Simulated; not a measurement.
# La4Sb4Au4, a composed functional: a self-consistent calculation at fixed positions

Program: an electronic-structure code (development build), plane waves with its own PAW datasets. The cell is a known structure type with other elements put in, at an estimated volume, with no exact symmetry. It was generated, and needn't be a real material.

## Input

Lengths are in Å, energies in eV and positions fractional. Keys for the starting density, mixing and convergence are left out.

```yaml
crystal:
  lattice:
    - [2.28763106, 3.95570402, -0.00363236]
    - [-4.57888164, 0.00208339, 0.00075769]
    - [-0.00272649, -0.01351489, 16.44976239]
  atoms:
    - { symbol: La, position: [0.95399, 0.93686, 0.002914] }
    - { symbol: La, position: [0.031947, 0.051838, 0.506187] }
    - { symbol: Sb, position: [0.772309, 0.347202, 0.117454] }
    - { symbol: Sb, position: [0.384811, 0.713672, 0.612585] }
    - { symbol: Sb, position: [0.629834, 0.291439, 0.399722] }
    - { symbol: Sb, position: [0.282619, 0.582588, 0.890734] }
    - { symbol: Au, position: [0.708237, 0.294795, 0.653012] }
    - { symbol: Au, position: [0.421541, 0.648626, 0.140645] }
    - { symbol: Au, position: [0.593158, 0.308619, 0.834459] }
    - { symbol: Au, position: [0.305214, 0.551992, 0.311612] }
    - { symbol: La, position: [0.985084, 0.976635, 0.243525] }
    - { symbol: La, position: [0.03228, 0.941232, 0.722377] }
kpoints:
  mp_grid: { grid: [5, 5, 2], shift: [0.5, 0.5, 0.5] }
magnetization:
  spin_polarized: false
scf:
  occupations: { method: fermi_dirac }
  lower_state_search: "off"
hamiltonian:
  pseudopotentials: { kind: paw }
  xc: { exchange: pbe, correlation: pbe }
basis:
  ecutwfc: 420
```

## Result

- Free energy: -103542.2596 eV per cell, -8628.5216 eV per atom (its zero depends on the PAW datasets)
- Energy extrapolated to zero smearing: -103542.2122 eV per cell
- Valence electrons: 180
- k-points at the start of the run: 25
- Spin: not polarised

Electrons near each atom are the smooth valence density's integral over a sphere (radii in Å: La 1.40, Sb 1.40, Au 1.40). The spheres may overlap, only waves up to 11 Å⁻¹ are summed, and the values aren't ionic charges.

| Atom | Electrons |
|---|---|
| La 1 | 8.27 |
| La 2 | 8.30 |
| Sb 3 | 13.43 |
| Sb 4 | 13.54 |
| Sb 5 | 13.23 |
| Sb 6 | 13.28 |
| Au 7 | 18.22 |
| Au 8 | 18.13 |
| Au 9 | 17.97 |
| Au 10 | 18.06 |
| La 11 | 8.46 |
| La 12 | 8.43 |

Long-wave Fourier components of the smooth valence density, as its integral over the cell times exp(-iG·r), in electrons:

| h k l | d, Å | Re | Im |
|---|---|---|---|
| 0 0 1 | 16.450 | 1.36 | 0.08 |
| 0 0 2 | 8.225 | -20.0 | -11.8 |
| 0 0 3 | 5.483 | 0.14 | 4.56 |
| 0 0 4 | 4.112 | -49.0 | -3.12 |
| 0 1 0 | 3.965 | -29.6 | -11.0 |
| 1 -1 0 | 3.962 | -14.3 | 9.38 |
| 1 0 0 | 3.957 | -26.2 | 2.24 |
| 0 1 -1 | 3.855 | -21.2 | -0.95 |
| 0 1 1 | 3.854 | 3.01 | 17.5 |
| 1 -1 -1 | 3.853 | -18.5 | 15.2 |
| 1 -1 1 | 3.851 | 27.9 | -6.36 |
| 1 0 -1 | 3.849 | 11.2 | 1.25 |
| 1 0 1 | 3.846 | -9.82 | -3.62 |
| 0 1 -2 | 3.572 | -2.26 | 9.39 |

This state isn't known to be the ground state.
